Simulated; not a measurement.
# CuAs, r2SCAN: a self-consistent calculation at fixed positions

Program: an electronic-structure code (development build), plane waves with its own PAW datasets. The cell is a known structure type with other elements put in, at an estimated volume. It was generated, and needn't be a real material.

## Input

Lengths are in Å, energies in eV and positions fractional. Keys for the starting density, mixing and convergence are left out.

```yaml
crystal:
  lattice:
    - [0.0, 2.67189531, 2.67189531]
    - [2.67189531, 0.0, 2.67189531]
    - [2.67189531, 2.67189531, 0.0]
  atoms:
    - { symbol: Cu, position: [0.0, 0.0, 0.0], spin: 2.0 }
    - { symbol: As, position: [0.25, 0.25, 0.25] }
kpoints:
  mp_grid: { grid: [6, 6, 6], shift: [0.0, 0.0, 0.0] }
magnetization:
  spin_polarized: true
scf:
  occupations: { method: fermi_dirac }
hamiltonian:
  pseudopotentials: { kind: paw }
  xc: r2scan
basis:
  ecutwfc: 500
```

## Result

- Free energy: -11495.2449 eV per cell, -5747.6225 eV per atom (its zero depends on the PAW datasets)
- Energy extrapolated to zero smearing: -11495.2248 eV per cell
- Valence electrons: 34
- k-points at the start of the run: 16
- Spin: collinear, with every site's spin moment under 0.01 μB

Electrons near each atom are the smooth valence density's integral over a sphere (radii in Å: Cu 1.40, As 1.40). The spheres may overlap, only waves up to 11 Å⁻¹ are summed, and the values aren't ionic charges.

| Atom | Electrons |
|---|---|
| Cu 1 | 18.89 |
| As 2 | 14.15 |

Long-wave Fourier components of the smooth valence density, as its integral over the cell times exp(-iG·r), in electrons:

| h k l | d, Å | Re | Im |
|---|---|---|---|
| 0 0 1 | 3.085 | 14.7 | -10.2 |
| 0 1 0 | 3.085 | 14.7 | -10.2 |
| 1 0 0 | 3.085 | 14.7 | -10.2 |
| 1 1 1 | 3.085 | 14.7 | 10.2 |
| 0 1 1 | 2.672 | 4.48 | 0.00 |
| 1 0 1 | 2.672 | 4.48 | 0.00 |
| 1 1 0 | 2.672 | 4.48 | 0.00 |
| 0 1 -1 | 1.889 | 17.6 | 0.00 |
| 1 0 -1 | 1.889 | 17.6 | 0.00 |
| 1 1 2 | 1.889 | 17.6 | 0.00 |
| 1 -1 0 | 1.889 | 17.6 | 0.00 |
| 1 2 1 | 1.889 | 17.6 | 0.00 |
| 2 1 1 | 1.889 | 17.6 | 0.00 |
| 0 1 2 | 1.611 | 9.28 | 5.56 |

This state isn't known to be the ground state.
